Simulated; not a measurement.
# RbF3V, PBE +U: a self-consistent calculation at fixed positions

Program: an electronic-structure code (development build), plane waves with its own PAW datasets. The cell is strained, with displaced atoms. It was generated, and needn't be a real material.

## Input

Lengths are in Å, energies in eV and positions fractional. Keys for the starting density, mixing and convergence are left out.

```yaml
crystal:
  lattice:
    - [4.212657, -0.022444, 0.012659]
    - [-0.022444, 4.082986, -0.056954]
    - [0.012659, -0.056954, 4.146227]
  atoms:
    - { symbol: Rb, position: [0.946926, 0.990729, 0.005575] }
    - { symbol: F, position: [0.527586, 0.467929, 0.954848] }
    - { symbol: F, position: [0.956153, 0.482848, 0.542161] }
    - { symbol: F, position: [0.513589, 0.991479, 0.484931] }
    - { symbol: V, position: [0.501669, 0.459976, 0.509366] }
kpoints:
  mp_grid: { grid: [4, 5, 4], shift: [0.0, 0.0, 0.0] }
magnetization:
  spin_polarized: true
scf:
  occupations: { method: gaussian, width: 0.0168 }
hamiltonian:
  pseudopotentials: { kind: paw }
  xc: pbe
  hubbard:
    projectors: all-electron-ortho-atomic
    sites: [{ species: V, l: d, u_eff: 2.96 }]
basis:
  ecutwfc: 420
```

## Result

- Free energy: -8607.8779 eV per cell, -1721.5756 eV per atom (its zero depends on the PAW datasets)
- Energy extrapolated to zero smearing: -8607.8779 eV per cell
- Valence electrons: 43
- k-points at the start of the run: 42
- Spin: collinear
- Total spin moment of the cell: about 3.0 μB

Electrons near each atom are the smooth valence density's integral over a sphere (radii in Å: Rb 1.40, F 0.96, V 1.40). The spheres may overlap, only waves up to 11 Å⁻¹ are summed, and the values aren't ionic charges. The spin moments are the program's own, from other spheres that don't overlap.

| Atom | Electrons | Spin moment, μB |
|---|---|---|
| Rb 1 | 7.51 | 0.01 |
| F 2 | 6.79 | 0.03 |
| F 3 | 6.76 | 0.02 |
| F 4 | 6.77 | 0.03 |
| V 5 | 12.72 | 2.02 |

Eigenvalues of the Hubbard occupation matrices (spin up; spin down):

- V 5 3d: 0.12 0.13 0.99 0.99 0.99; 0.04 0.04 0.04 0.10 0.11

Long-wave Fourier components of the smooth valence density, as its integral over the cell times exp(-iG·r), in electrons:

| h k l | d, Å | Re | Im |
|---|---|---|---|
| 1 0 0 | 4.212 | -10.9 | 5.36 |
| 0 0 1 | 4.145 | -10.4 | 3.19 |
| 0 1 0 | 4.082 | -9.95 | -3.72 |
| 1 0 1 | 2.963 | 6.78 | 0.00 |
| 0 1 -1 | 2.949 | 6.13 | 5.61 |
| 1 -1 0 | 2.947 | 6.21 | -3.22 |
| 1 0 -1 | 2.946 | 7.87 | 0.48 |
| 1 1 0 | 2.916 | 6.67 | 1.79 |
| 0 1 1 | 2.869 | 7.15 | -2.52 |
| 1 -1 1 | 2.430 | 10.5 | 1.88 |
| 1 1 -1 | 2.403 | 9.04 | 0.16 |
| 1 -1 -1 | 2.375 | 8.47 | 0.28 |
| 1 1 1 | 2.367 | 9.62 | 2.02 |
| 2 0 0 | 2.106 | 19.6 | 1.28 |

This state isn't known to be the ground state.
